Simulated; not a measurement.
# Cu2I2Pt, a composed functional: a self-consistent calculation at fixed positions

Program: an electronic-structure code (development build), plane waves with its own PAW datasets. The cell is a crystal's, with a point defect. It was generated, and needn't be a real material.

## Input

Lengths are in Å, energies in eV and positions fractional. Keys for the starting density, mixing and convergence are left out.

```yaml
crystal:
  lattice:
    - [-3.290273, -0.010224, 3.188009]
    - [3.315516, -0.000768, 3.213252]
    - [0.009457, 6.277259, -0.010992]
  atoms:
    - { symbol: Cu, position: [0.991169, 0.472921, 0.258829], spin: 1.0 }
    - { symbol: Cu, position: [0.52565, 0.015363, 0.719025], spin: 1.0 }
    - { symbol: I, position: [0.974136, 0.978676, 0.97138] }
    - { symbol: I, position: [0.515484, 0.472516, 0.469819] }
    - { symbol: Pt, position: [0.455593, 0.951966, 0.294197] }
kpoints:
  mp_grid: { grid: [2, 2, 2], shift: [0, 0, 0] }
magnetization:
  spin_polarized: true
scf:
  occupations: { method: fermi_dirac }
hamiltonian:
  pseudopotentials: { kind: paw }
  xc:
    exchange: hjs_pbesol
    correlation: pbesol
    exx: { coeff: 0.263, omega: 0.24 }
basis:
  ecutwfc: 420
```

## Result

The hybrid ran on the mesh above. Its free energy and density were then corrected to a 4×4×3 mesh, by adding the change that a PBEsol run showed between the two meshes.

- Free energy: -40539.8737 eV per cell, -8107.9747 eV per atom (its zero depends on the PAW datasets)
- Valence electrons: 90
- k-points at the start of the run: 8
- Spin: collinear, with every site's spin moment under 0.01 μB

Electrons near each atom are the smooth valence density's integral over a sphere (radii in Å: Cu 1.40, I 1.40, Pt 1.40). The spheres may overlap, only waves up to 11 Å⁻¹ are summed, and the values aren't ionic charges.

| Atom | Electrons |
|---|---|
| Cu 1 | 18.25 |
| Cu 2 | 18.31 |
| I 3 | 15.08 |
| I 4 | 15.29 |
| Pt 5 | 17.04 |

Long-wave Fourier components of the smooth valence density, as its integral over the cell times exp(-iG·r), in electrons:

| h k l | d, Å | Re | Im |
|---|---|---|---|
| 0 0 1 | 6.277 | -8.77 | -15.8 |
| 0 1 0 | 4.615 | 14.2 | -0.63 |
| 1 0 0 | 4.579 | -13.6 | 3.11 |
| 0 1 -1 | 3.719 | 15.4 | -20.6 |
| 0 1 1 | 3.717 | 19.1 | 26.4 |
| 1 0 -1 | 3.707 | 33.7 | 16.1 |
| 1 0 1 | 3.691 | 23.3 | -13.7 |
| 1 -1 0 | 3.303 | -20.8 | 0.41 |
| 1 1 0 | 3.200 | -18.1 | -1.98 |
| 0 0 2 | 3.139 | -18.7 | 9.66 |
| 1 -1 -1 | 2.926 | 6.54 | -7.87 |
| 1 -1 1 | 2.919 | 7.39 | 13.0 |
| 1 1 -1 | 2.855 | 18.2 | -5.42 |
| 1 1 1 | 2.847 | -7.12 | 11.6 |

This state isn't known to be the ground state.
